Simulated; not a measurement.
# O6B2Tl6, r2SCAN: a self-consistent calculation at fixed positions

Program: an electronic-structure code (development build), plane waves with its own PAW datasets. The cell is a slab in vacuum. It was generated, and needn't be a real material.

## Input

Lengths are in Å, energies in eV and positions fractional. Keys for the starting density, mixing and convergence are left out.

```yaml
crystal:
  lattice:
    - [9.877754, 0.0, 0.0]
    - [-4.692928, 8.226256, 0.0]
    - [0.0, 0.0, 19.08706662]
  atoms:
    - { symbol: O, position: [0.571988, 0.152255, 0.44906836] }
    - { symbol: O, position: [0.408646, 0.552373, 0.54811625] }
    - { symbol: O, position: [0.837782, 0.404519, 0.44925273] }
    - { symbol: O, position: [0.442602, 0.833319, 0.54825524] }
    - { symbol: O, position: [0.601026, 0.435868, 0.4459773] }
    - { symbol: O, position: [0.173899, 0.584044, 0.55388831] }
    - { symbol: B, position: [0.659925, 0.335745, 0.44829531] }
    - { symbol: B, position: [0.34624, 0.656043, 0.54238153] }
    - { symbol: Tl, position: [0.312628, 0.361734, 0.45049156] }
    - { symbol: Tl, position: [0.94865, 0.295104, 0.54526813] }
    - { symbol: Tl, position: [0.648562, 0.938247, 0.44862268] }
    - { symbol: Tl, position: [0.710378, 0.6377, 0.54966868] }
    - { symbol: Tl, position: [0.054669, 0.688975, 0.44532773] }
    - { symbol: Tl, position: [0.36148, 0.047443, 0.55467227] }
kpoints:
  mp_grid: { grid: [2, 3, 1], shift: [0.5, 0.5, 0.0] }
magnetization:
  spin_polarized: false
scf:
  occupations: { method: fermi_dirac }
  lower_state_search: "off"
hamiltonian:
  pseudopotentials: { kind: paw }
  xc: r2scan
efield:
  axis: 3
  dipole_correction: true
basis:
  ecutwfc: 500
```

## Result

- Free energy: -72475.9501 eV per cell, -5176.8536 eV per atom (its zero depends on the PAW datasets)
- Energy extrapolated to zero smearing: -72475.9500 eV per cell
- Valence electrons: 120
- k-points at the start of the run: 3
- Spin: not polarised

Electrons near each atom are the smooth valence density's integral over a sphere (radii in Å: O 0.95, B 1.15, Tl 1.40). The spheres may overlap, only waves up to 11 Å⁻¹ are summed, and the values aren't ionic charges.

| Atom | Electrons |
|---|---|
| O 1 | 5.67 |
| O 2 | 5.77 |
| O 3 | 5.66 |
| O 4 | 5.71 |
| O 5 | 5.83 |
| O 6 | 5.66 |
| B 7 | 4.43 |
| B 8 | 4.41 |
| Tl 9 | 11.13 |
| Tl 10 | 11.12 |
| Tl 11 | 11.12 |
| Tl 12 | 11.10 |
| Tl 13 | 11.11 |
| Tl 14 | 11.10 |

Long-wave Fourier components of the smooth valence density, as its integral over the cell times exp(-iG·r), in electrons:

| h k l | d, Å | Re | Im |
|---|---|---|---|
| 0 0 1 | 19.087 | -112 | -0.82 |
| 0 0 2 | 9.543 | 90.8 | 1.34 |
| 1 0 0 | 8.580 | -17.5 | 1.35 |
| 1 -1 0 | 8.356 | -16.0 | 1.21 |
| 0 1 0 | 8.226 | -18.2 | -0.02 |
| 1 0 1 | 7.825 | 21.6 | -1.65 |
| 1 0 -1 | 7.825 | 11.2 | -1.05 |
| 1 -1 1 | 7.655 | 10.7 | -1.04 |
| 1 -1 -1 | 7.655 | 19.2 | -1.88 |
| 0 1 1 | 7.554 | 13.2 | 0.76 |
| 0 1 -1 | 7.554 | 21.2 | -0.52 |
| 1 0 2 | 6.380 | -22.9 | 1.81 |
| 1 0 -2 | 6.380 | -3.88 | 0.86 |
| 0 0 3 | 6.362 | -60.4 | -1.38 |

This state isn't known to be the ground state.
